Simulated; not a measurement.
# Na2Co2F6, a composed functional: a self-consistent calculation at fixed positions

Program: an electronic-structure code (development build), plane waves with its own PAW datasets. The cell is a known structure type with other elements put in, then strained and with its atoms displaced. It was generated, and needn't be a real material.

## Input

Lengths are in Å, energies in eV and positions fractional. Keys for the starting density, mixing and convergence are left out.

```yaml
crystal:
  lattice:
    - [3.125608, 0.016204, -0.035968]
    - [1.536445, -5.118207, -0.05399]
    - [0.085499, -0.052615, -7.533182]
  atoms:
    - { symbol: Na, position: [0.750515, 0.478193, 0.745994] }
    - { symbol: Na, position: [0.245153, 0.479906, 0.263035] }
    - { symbol: Co, position: [0.067156, 0.99691, 0.023242] }
    - { symbol: Co, position: [0.9703, 0.003719, 0.486183] }
    - { symbol: F, position: [0.058865, 0.836822, 0.739805] }
    - { symbol: F, position: [0.877428, 0.183264, 0.267922] }
    - { symbol: F, position: [0.612816, 0.75963, 0.030389] }
    - { symbol: F, position: [0.429749, 0.24642, 0.566777] }
    - { symbol: F, position: [0.32564, 0.271736, 0.933275] }
    - { symbol: F, position: [0.636321, 0.760276, 0.471588] }
kpoints:
  mp_grid: { grid: [4, 2, 2], shift: [0, 0, 0] }
magnetization:
  spin_polarized: false
scf:
  occupations: { method: fermi_dirac, width: 0.0446 }
hamiltonian:
  pseudopotentials: { kind: paw }
  xc:
    exchange: pbe
    correlation: pbe
    exx: { coeff: 0.22, omega: 0.112 }
basis:
  ecutwfc: 420
```

## Result

The hybrid ran on the mesh above. Its free energy and density were then corrected to a 6×4×3 mesh, by adding the change that a PBE run showed between the two meshes.

- Free energy: -18072.5935 eV per cell, -1807.2593 eV per atom (its zero depends on the PAW datasets)
- Valence electrons: 94
- k-points at the start of the run: 12
- Spin: not polarised

Electrons near each atom are the smooth valence density's integral over a sphere (radii in Å: Na 1.40, Co 1.39, F 0.96). The spheres may overlap, only waves up to 11 Å⁻¹ are summed, and the values aren't ionic charges.

| Atom | Electrons |
|---|---|
| Na 1 | 8.35 |
| Na 2 | 8.34 |
| Co 3 | 16.60 |
| Co 4 | 16.90 |
| F 5 | 6.70 |
| F 6 | 6.79 |
| F 7 | 6.76 |
| F 8 | 6.74 |
| F 9 | 6.72 |
| F 10 | 6.75 |

Long-wave Fourier components of the smooth valence density, as its integral over the cell times exp(-iG·r), in electrons:

| h k l | d, Å | Re | Im |
|---|---|---|---|
| 0 0 1 | 7.531 | -2.18 | -0.44 |
| 0 1 0 | 5.126 | 20.5 | -2.45 |
| 0 1 1 | 4.266 | -4.34 | -2.00 |
| 0 1 -1 | 4.210 | 2.94 | 4.07 |
| 0 0 2 | 3.766 | 19.6 | -0.30 |
| 0 1 2 | 3.055 | 34.7 | 2.11 |
| 0 1 -2 | 3.014 | 30.4 | 7.53 |
| 1 0 0 | 2.998 | 17.6 | -0.51 |
| 1 1 0 | 2.980 | 17.8 | -0.82 |
| 1 0 1 | 2.803 | -3.65 | -13.2 |
| 1 1 1 | 2.796 | -0.25 | -11.9 |
| 1 0 -1 | 2.768 | 3.66 | -6.66 |
| 1 1 -1 | 2.747 | -5.44 | -6.37 |
| 0 2 0 | 2.563 | 9.62 | 6.29 |

This state isn't known to be the ground state.
